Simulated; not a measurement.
# Ge3Au3Mn3, r2SCANh: a self-consistent calculation at fixed positions

Program: an electronic-structure code (development build), plane waves with its own PAW datasets. The cell is a known structure type with other elements put in, at an estimated volume. It was generated, and needn't be a real material.

## Input

Lengths are in Å, energies in eV and positions fractional. Keys for the starting density, mixing and convergence are left out.

```yaml
crystal:
  lattice:
    - [3.42173, 5.926607, 0.0]
    - [-3.42173, 5.926607, 0.0]
    - [0.0, 0.0, 3.68716]
  atoms:
    - { symbol: Ge, position: [0.3333, 0.3334, 0.0] }
    - { symbol: Ge, position: [0.6667, 0.6666, 0.0] }
    - { symbol: Ge, position: [0.0, 0.0, 0.5] }
    - { symbol: Au, position: [0.2589, 0.7411, 0.0] }
    - { symbol: Au, position: [0.7411, 0.0, 0.0] }
    - { symbol: Au, position: [0.0, 0.2589, 0.0] }
    - { symbol: Mn, position: [0.5914, 0.4086, 0.5] }
    - { symbol: Mn, position: [0.4086, 0.0, 0.5] }
    - { symbol: Mn, position: [0.0, 0.5914, 0.5] }
kpoints:
  mp_grid: { grid: [2, 2, 4], shift: [0, 0, 0] }
magnetization:
  spin_polarized: false
scf:
  occupations: { method: fermi_dirac }
hamiltonian:
  pseudopotentials: { kind: paw }
  xc: r2scanh
basis:
  ecutwfc: 500
```

## Result

The hybrid ran on the mesh above. Its free energy and density were then corrected to a 3×3×5 mesh, by adding the change that an r2SCAN run showed between the two meshes.

- Free energy: -64094.9385 eV per cell, -7121.6598 eV per atom (its zero depends on the PAW datasets)
- Valence electrons: 144
- k-points at the start of the run: 9
- Spin: not polarised

Electrons near each atom are the smooth valence density's integral over a sphere (radii in Å: Ge 1.40, Au 1.40, Mn 1.40). The spheres may overlap, only waves up to 11 Å⁻¹ are summed, and the values aren't ionic charges.

| Atom | Electrons |
|---|---|
| Ge 1 | 13.09 |
| Ge 2 | 13.09 |
| Ge 3 | 13.35 |
| Au 4 | 18.07 |
| Au 5 | 18.07 |
| Au 6 | 18.07 |
| Mn 7 | 14.08 |
| Mn 8 | 14.09 |
| Mn 9 | 14.08 |

Long-wave Fourier components of the smooth valence density, as its integral over the cell times exp(-iG·r), in electrons:

| h k l | d, Å | Re | Im |
|---|---|---|---|
| 0 1 0 | 5.927 | 5.59 | 0.00 |
| 1 0 0 | 5.927 | 5.60 | 0.00 |
| 1 1 0 | 5.927 | 5.60 | 0.00 |
| 0 0 1 | 3.687 | 16.8 | 0.00 |
| 1 -1 0 | 3.422 | 2.42 | 5.09 |
| 1 2 0 | 3.422 | 2.42 | 5.09 |
| 2 1 0 | 3.422 | 2.42 | -5.09 |
| 0 1 1 | 3.131 | -1.78 | 0.00 |
| 0 1 -1 | 3.131 | -1.78 | 0.00 |
| 1 0 1 | 3.131 | -1.76 | 0.00 |
| 1 0 -1 | 3.131 | -1.76 | 0.00 |
| 1 1 1 | 3.131 | -1.76 | 0.00 |
| 1 1 -1 | 3.131 | -1.76 | 0.00 |
| 0 2 0 | 2.963 | 7.33 | 0.00 |

This state isn't known to be the ground state.
